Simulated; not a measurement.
# Bi2O3HoBr, PBE: a self-consistent calculation at fixed positions

Program: an electronic-structure code (development build), plane waves with its own PAW datasets. The cell is a crystal's, with a point defect. It was generated, and needn't be a real material.

## Input

Lengths are in Å, energies in eV and positions fractional. Keys for the starting density, mixing and convergence are left out.

```yaml
crystal:
  lattice:
    - [3.959798, -0.054241, -0.022658]
    - [-0.054241, 3.860763, 0.018618]
    - [-0.053587, 0.044033, 9.22159]
  atoms:
    - { symbol: Bi, position: [0.521823, 0.525133, 0.734846] }
    - { symbol: Bi, position: [0.55735, 0.525678, 0.279898] }
    - { symbol: O, position: [0.523528, 0.934339, 0.855213] }
    - { symbol: O, position: [0.02741, 0.455171, 0.841935] }
    - { symbol: O, position: [0.013394, 0.482537, 0.154948] }
    - { symbol: Ho, position: [0.025499, 0.024135, 0.993348] }
    - { symbol: Br, position: [0.985646, 0.972376, 0.497674] }
kpoints:
  mp_grid: { grid: [5, 5, 2], shift: [0.0, 0.5, 0.0] }
magnetization:
  spin_polarized: false
scf:
  occupations: { method: fermi_dirac }
hamiltonian:
  pseudopotentials: { kind: paw }
  xc: pbe
basis:
  ecutwfc: 420
```

## Result

- Free energy: -40598.7876 eV per cell, -5799.8268 eV per atom (its zero depends on the PAW datasets)
- Energy extrapolated to zero smearing: -40598.4284 eV per cell
- Valence electrons: 76
- k-points at the start of the run: 26
- Spin: not polarised

Electrons near each atom are the smooth valence density's integral over a sphere (radii in Å: Bi 1.40, O 0.95, Ho 1.40, Br 1.40). The spheres may overlap, only waves up to 11 Å⁻¹ are summed, and the values aren't ionic charges.

| Atom | Electrons |
|---|---|
| Bi 1 | 12.94 |
| Bi 2 | 12.68 |
| O 3 | 5.77 |
| O 4 | 5.72 |
| O 5 | 5.63 |
| Ho 6 | 19.02 |
| Br 7 | 6.06 |

Long-wave Fourier components of the smooth valence density, as its integral over the cell times exp(-iG·r), in electrons:

| h k l | d, Å | Re | Im |
|---|---|---|---|
| 0 0 1 | 9.221 | 19.5 | 5.56 |
| 0 0 2 | 4.610 | -4.72 | 8.65 |
| 1 0 0 | 3.958 | 5.89 | 2.15 |
| 0 1 0 | 3.860 | -4.90 | 1.48 |
| 1 0 -1 | 3.652 | 14.4 | 0.02 |
| 1 0 1 | 3.623 | 18.1 | -7.56 |
| 0 1 1 | 3.572 | 10.5 | 0.91 |
| 0 1 -1 | 3.548 | 11.9 | -7.12 |
| 0 0 3 | 3.074 | 4.10 | 2.36 |
| 1 0 -2 | 3.020 | 29.5 | -0.82 |
| 1 0 2 | 2.987 | 27.4 | -9.61 |
| 0 1 2 | 2.973 | 31.9 | 0.54 |
| 0 1 -2 | 2.946 | 33.9 | -7.63 |
| 1 -1 0 | 2.802 | 18.0 | 3.44 |

This state isn't known to be the ground state.
